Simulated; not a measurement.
# AgCd2Ce, PBE +U: a self-consistent calculation at fixed positions

Program: an electronic-structure code (development build), plane waves with its own PAW datasets. The cell is strained, with displaced atoms. It was generated, and needn't be a real material.

## Input

Lengths are in Å, energies in eV and positions fractional. Keys for the starting density, mixing and convergence are left out.

```yaml
crystal:
  lattice:
    - [0.050326, 3.284002, 3.275939]
    - [3.26566, 0.091366, 3.234898]
    - [3.473917, 3.451219, -0.116891]
  atoms:
    - { symbol: Ag, position: [0.006854, 0.940931, 0.031049] }
    - { symbol: Cd, position: [0.264224, 0.22361, 0.318277] }
    - { symbol: Cd, position: [0.755667, 0.739465, 0.790064] }
    - { symbol: Ce, position: [0.467504, 0.481084, 0.594165] }
kpoints:
  mp_grid: { grid: [5, 5, 5], shift: [0.0, 0.0, 0.0] }
magnetization:
  spin_polarized: true
scf:
  occupations: { method: tetrahedron }
hamiltonian:
  pseudopotentials: { kind: paw }
  xc: pbe
  hubbard: { projectors: atomic, sites: [{ species: Ce, l: f, u_eff: 5.69 }] }
basis:
  ecutwfc: 420
```

## Result

- Free energy: -30672.6063 eV per cell, -7668.1516 eV per atom (its zero depends on the PAW datasets)
- Valence electrons: 71
- k-points at the start of the run: 63
- Spin: collinear
- Total spin moment of the cell: about 1.0 μB

Electrons near each atom are the smooth valence density's integral over a sphere (radii in Å: Ag 1.40, Cd 1.40, Ce 1.40). The spheres may overlap, only waves up to 11 Å⁻¹ are summed, and the values aren't ionic charges. The spin moments are the program's own, from other spheres that don't overlap.

| Atom | Electrons | Spin moment, μB |
|---|---|---|
| Ag 1 | 18.30 | 0.00 |
| Cd 2 | 19.11 | 0.01 |
| Cd 3 | 19.15 | 0.01 |
| Ce 4 | 9.70 | 0.94 |

Eigenvalues of the Hubbard occupation matrices (spin up; spin down):

- Ce 4 4f: 0.01 0.01 0.01 0.01 0.01 0.01 0.98; 0.01 0.01 0.01 0.01 0.01 0.01 0.01

Long-wave Fourier components of the smooth valence density, as its integral over the cell times exp(-iG·r), in electrons:

| h k l | d, Å | Re | Im |
|---|---|---|---|
| 0 0 1 | 4.030 | 6.35 | 1.88 |
| 1 1 1 | 3.846 | 10.2 | 3.12 |
| 1 0 0 | 3.770 | 7.46 | -1.87 |
| 0 1 0 | 3.709 | 8.75 | 4.67 |
| 0 1 1 | 3.334 | -9.87 | 6.30 |
| 1 0 1 | 3.314 | -8.10 | 5.94 |
| 1 1 0 | 3.311 | -10.7 | 4.53 |
| 1 1 2 | 2.446 | 30.7 | -16.1 |
| 1 0 -1 | 2.405 | 33.8 | 9.74 |
| 0 1 -1 | 2.366 | 30.3 | 16.9 |
| 2 1 1 | 2.319 | 32.8 | -6.67 |
| 1 2 1 | 2.297 | 32.2 | 0.75 |
| 1 -1 0 | 2.265 | 32.0 | -7.47 |
| 0 1 2 | 2.083 | 9.94 | 0.12 |

This state isn't known to be the ground state. An open f shell has many self-consistent states, and a run often ends in a higher one.
